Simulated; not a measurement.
# Os2Cr5, r2SCAN: a self-consistent calculation at fixed positions

Program: an electronic-structure code (development build), plane waves with its own PAW datasets. The cell is a crystal's, with a point defect. It was generated, and needn't be a real material.

## Input

Lengths are in Å, energies in eV and positions fractional. Keys for the starting density, mixing and convergence are left out.

```yaml
crystal:
  lattice:
    - [4.752016, -0.009387, 0.013597]
    - [-0.009387, 4.716889, -0.012527]
    - [0.013597, -0.012527, 4.716582]
  atoms:
    - { symbol: Os, position: [0.990841, 0.990237, 0.993779] }
    - { symbol: Os, position: [0.506767, 0.508263, 0.532768] }
    - { symbol: Cr, position: [0.248776, 0.014777, 0.498946] }
    - { symbol: Cr, position: [0.491677, 0.730528, 0.00737] }
    - { symbol: Cr, position: [0.737631, 0.999781, 0.494888] }
    - { symbol: Cr, position: [0.995683, 0.513225, 0.738412] }
    - { symbol: Cr, position: [0.993839, 0.503816, 0.263238] }
kpoints:
  mp_grid: { grid: [4, 4, 4], shift: [0.0, 0.0, 0.0] }
magnetization:
  spin_polarized: false
scf:
  occupations: { method: fermi_dirac, width: 0.0292 }
  lower_state_search: "off"
hamiltonian:
  pseudopotentials: { kind: paw }
  xc: r2scan
basis:
  ecutwfc: 500
```

## Result

- Free energy: -39703.7328 eV per cell, -5671.9618 eV per atom (its zero depends on the PAW datasets)
- Energy extrapolated to zero smearing: -39703.7235 eV per cell
- Valence electrons: 102
- k-points at the start of the run: 36
- Spin: not polarised

Electrons near each atom are the smooth valence density's integral over a sphere (radii in Å: Os 1.40, Cr 1.40). The spheres may overlap, only waves up to 11 Å⁻¹ are summed, and the values aren't ionic charges.

| Atom | Electrons |
|---|---|
| Os 1 | 14.88 |
| Os 2 | 15.01 |
| Cr 3 | 13.64 |
| Cr 4 | 13.36 |
| Cr 5 | 13.70 |
| Cr 6 | 13.81 |
| Cr 7 | 13.67 |

Long-wave Fourier components of the smooth valence density, as its integral over the cell times exp(-iG·r), in electrons:

| h k l | d, Å | Re | Im |
|---|---|---|---|
| 1 0 0 | 4.752 | 10.9 | 1.39 |
| 0 1 0 | 4.717 | -1.43 | 13.1 |
| 0 0 1 | 4.716 | -13.3 | 2.07 |
| 1 0 1 | 3.357 | 9.24 | -1.56 |
| 1 -1 0 | 3.354 | 1.06 | 8.26 |
| 0 1 -1 | 3.344 | 0.50 | 12.8 |
| 1 1 0 | 3.341 | -0.01 | -9.12 |
| 1 0 -1 | 3.338 | 8.71 | 0.77 |
| 0 1 1 | 3.326 | -0.11 | 8.80 |
| 1 -1 1 | 2.744 | 2.97 | 10.6 |
| 1 1 1 | 2.727 | 3.82 | -4.83 |
| 1 1 -1 | 2.726 | 5.12 | -8.68 |
| 1 -1 -1 | 2.724 | 0.94 | 6.56 |
| 2 0 0 | 2.376 | 21.3 | 0.70 |

This state isn't known to be the ground state.
